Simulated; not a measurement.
# GeI2, a composed functional: a self-consistent calculation at fixed positions

Program: an electronic-structure code (development build), plane waves with its own PAW datasets. The cell matches entry 9009105 of the Crystallography Open Database, at 1.027 times its volume per atom.

## Input

Lengths are in Å, energies in eV and positions fractional. Keys for the starting density, mixing and convergence are left out.

```yaml
crystal:
  lattice:
    - [2.083645, 3.608975, 0.0]
    - [-2.083645, 3.608975, 0.0]
    - [0.0, 0.0, 6.851309]
  atoms:
    - { symbol: Ge, position: [0.0, 0.0, 0.0] }
    - { symbol: I, position: [0.33333, 0.33334, 0.25] }
    - { symbol: I, position: [0.66667, 0.66666, 0.75] }
kpoints:
  mp_grid: { grid: [5, 5, 3], shift: [0.0, 0.0, 0.5] }
magnetization:
  spin_polarized: false
scf:
  occupations: { method: fermi_dirac }
  lower_state_search: "off"
hamiltonian:
  pseudopotentials: { kind: paw }
  xc: { exchange: { rpw86: 0.77, rpbe: 0.23 }, correlation: pbe }
basis:
  ecutwfc: 420
```

## Result

- Free energy: -19432.5571 eV per cell, -6477.5190 eV per atom (its zero depends on the PAW datasets)
- Energy extrapolated to zero smearing: -19432.5571 eV per cell
- Valence electrons: 48
- k-points at the start of the run: 12
- Spin: not polarised

Electrons near each atom are the smooth valence density's integral over a sphere (radii in Å: Ge 1.40, I 1.40). The spheres may overlap, only waves up to 11 Å⁻¹ are summed, and the values aren't ionic charges.

| Atom | Electrons |
|---|---|
| Ge 1 | 12.53 |
| I 2 | 15.07 |
| I 3 | 15.07 |

Long-wave Fourier components of the smooth valence density, as its integral over the cell times exp(-iG·r), in electrons:

| h k l | d, Å | Re | Im |
|---|---|---|---|
| 0 0 1 | 6.851 | 12.7 | 0.00 |
| 0 1 0 | 3.609 | -1.13 | 0.00 |
| 1 0 0 | 3.609 | -1.13 | 0.00 |
| 1 1 0 | 3.609 | -1.13 | 0.00 |
| 0 0 2 | 3.426 | -12.2 | 0.00 |
| 0 1 1 | 3.193 | -8.54 | 0.00 |
| 0 1 -1 | 3.193 | 28.3 | 0.00 |
| 1 0 1 | 3.193 | -8.54 | 0.00 |
| 1 0 -1 | 3.193 | 28.3 | 0.00 |
| 1 1 1 | 3.193 | 28.3 | 0.00 |
| 1 1 -1 | 3.193 | -8.54 | 0.00 |
| 0 1 2 | 2.485 | 16.9 | 0.00 |
| 0 1 -2 | 2.485 | 17.0 | 0.00 |
| 1 0 2 | 2.485 | 16.9 | 0.00 |

This state isn't known to be the ground state.
